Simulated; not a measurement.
# NdAg, r2SCAN: a self-consistent calculation at fixed positions

Program: an electronic-structure code (development build), plane waves with its own PAW datasets. The cell is a known structure type with other elements put in, then strained and with its atoms displaced. It was generated, and needn't be a real material.

## Input

Lengths are in Å, energies in eV and positions fractional. Keys for the starting density, mixing and convergence are left out.

```yaml
crystal:
  lattice:
    - [3.817645, -0.006138, 0.009558]
    - [-0.006138, 3.825968, -0.011843]
    - [0.009558, -0.011843, 3.803189]
  atoms:
    - { symbol: Nd, position: [0.569084, 0.441746, 0.530939] }
    - { symbol: Ag, position: [0.013655, 0.990244, 0.000546] }
kpoints:
  mp_grid: { grid: [5, 5, 5], shift: [0.0, 0.5, 0.0] }
magnetization:
  spin_polarized: false
scf:
  occupations: { method: gaussian, width: 0.0292 }
  lower_state_search: standard
hamiltonian:
  pseudopotentials: { kind: paw }
  xc: r2scan
basis:
  ecutwfc: 500
```

## Result

- Free energy: -14946.4423 eV per cell, -7473.2212 eV per atom (its zero depends on the PAW datasets)
- Energy extrapolated to zero smearing: -14946.4375 eV per cell
- Valence electrons: 33
- k-points at the start of the run: 63
- Spin: not polarised

Electrons near each atom are the smooth valence density's integral over a sphere (radii in Å: Nd 1.40, Ag 1.40). The spheres may overlap, only waves up to 11 Å⁻¹ are summed, and the values aren't ionic charges.

| Atom | Electrons |
|---|---|
| Nd 1 | 11.47 |
| Ag 2 | 18.10 |

Long-wave Fourier components of the smooth valence density, as its integral over the cell times exp(-iG·r), in electrons:

| h k l | d, Å | Re | Im |
|---|---|---|---|
| 0 1 0 | 3.826 | 6.83 | -2.12 |
| 1 0 0 | 3.818 | 7.02 | 2.29 |
| 0 0 1 | 3.803 | 6.45 | 1.57 |
| 1 -1 0 | 2.707 | 15.5 | -5.77 |
| 0 1 -1 | 2.706 | 16.4 | 3.77 |
| 1 0 1 | 2.701 | 16.1 | -4.36 |
| 1 1 0 | 2.698 | 17.3 | -0.67 |
| 0 1 1 | 2.689 | 17.1 | 1.63 |
| 1 0 -1 | 2.688 | 17.0 | -2.28 |
| 1 -1 1 | 2.213 | 7.02 | 2.10 |
| 1 1 -1 | 2.201 | 5.26 | -0.72 |
| 1 1 1 | 2.200 | 5.36 | 0.81 |
| 1 -1 -1 | 2.197 | 5.85 | 1.01 |
| 0 2 0 | 1.913 | 9.87 | 2.83 |

This state isn't known to be the ground state.
